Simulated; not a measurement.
# Eu2Pr, PBE +U: a self-consistent calculation at fixed positions

Program: an electronic-structure code (development build), plane waves with its own PAW datasets. The cell is a known structure type with other elements put in, at an estimated volume. It was generated, and needn't be a real material.

## Input

Lengths are in Å, energies in eV and positions fractional. Keys for the starting density, mixing and convergence are left out.

```yaml
crystal:
  lattice:
    - [0.0, 3.77288998, 3.77288998]
    - [3.77288998, 0.0, 3.77288998]
    - [3.77288998, 3.77288998, 0.0]
  atoms:
    - { symbol: Eu, position: [0.25, 0.25, 0.25], spin: 7.0 }
    - { symbol: Eu, position: [0.75, 0.75, 0.75], spin: 7.0 }
    - { symbol: Pr, position: [0.0, 0.0, 0.0], spin: 2.0 }
kpoints:
  mp_grid: { grid: [4, 4, 4], shift: [0.0, 0.0, 0.0] }
magnetization:
  spin_polarized: true
scf:
  occupations: { method: fermi_dirac }
hamiltonian:
  pseudopotentials: { kind: paw }
  xc: pbe
  hubbard:
    projectors: all-electron-ortho-atomic
    sites:
      - { species: Eu, l: f, u_eff: 3.47 }
      - { species: Pr, l: f, u_eff: 3.71 }
basis:
  ecutwfc: 420
```

## Result

- Free energy: -24464.1523 eV per cell, -8154.7174 eV per atom (its zero depends on the PAW datasets)
- Energy extrapolated to zero smearing: -24464.0630 eV per cell
- Valence electrons: 47
- k-points at the start of the run: 36 (the crystal's symmetry wasn't imposed)
- Spin: collinear
- Total spin moment of the cell: about 18.0 μB

Electrons near each atom are the smooth valence density's integral over a sphere (radii in Å: Eu 1.40, Pr 1.40). The spheres may overlap, only waves up to 11 Å⁻¹ are summed, and the values aren't ionic charges. The spin moments are the program's own, from other spheres that don't overlap.

| Atom | Electrons | Spin moment, μB |
|---|---|---|
| Eu 1 | 14.96 | 7.09 |
| Eu 2 | 14.96 | 7.09 |
| Pr 3 | 10.64 | 2.59 |

Long-wave Fourier components of the smooth valence density, as its integral over the cell times exp(-iG·r), in electrons:

| h k l | d, Å | Re | Im |
|---|---|---|---|
| 0 1 0 | 4.357 | 8.27 | 0.00 |
| 1 0 0 | 4.357 | 8.27 | 0.00 |
| 1 1 1 | 4.357 | 8.27 | 0.00 |
| 0 0 1 | 4.357 | 8.27 | 0.00 |
| 0 1 1 | 3.773 | -15.7 | 0.00 |
| 1 0 1 | 3.773 | -15.7 | 0.00 |
| 1 1 0 | 3.773 | -15.7 | 0.00 |
| 1 1 2 | 2.668 | 22.1 | 0.00 |
| 1 2 1 | 2.668 | 22.1 | 0.00 |
| 1 -1 0 | 2.668 | 22.1 | 0.00 |
| 2 1 1 | 2.668 | 22.1 | 0.00 |
| 0 1 -1 | 2.668 | 22.1 | 0.00 |
| 1 0 -1 | 2.668 | 22.1 | 0.00 |
| 0 2 1 | 2.275 | 3.34 | 0.00 |

This state isn't known to be the ground state. An open f shell has many self-consistent states, and a run often ends in a higher one.
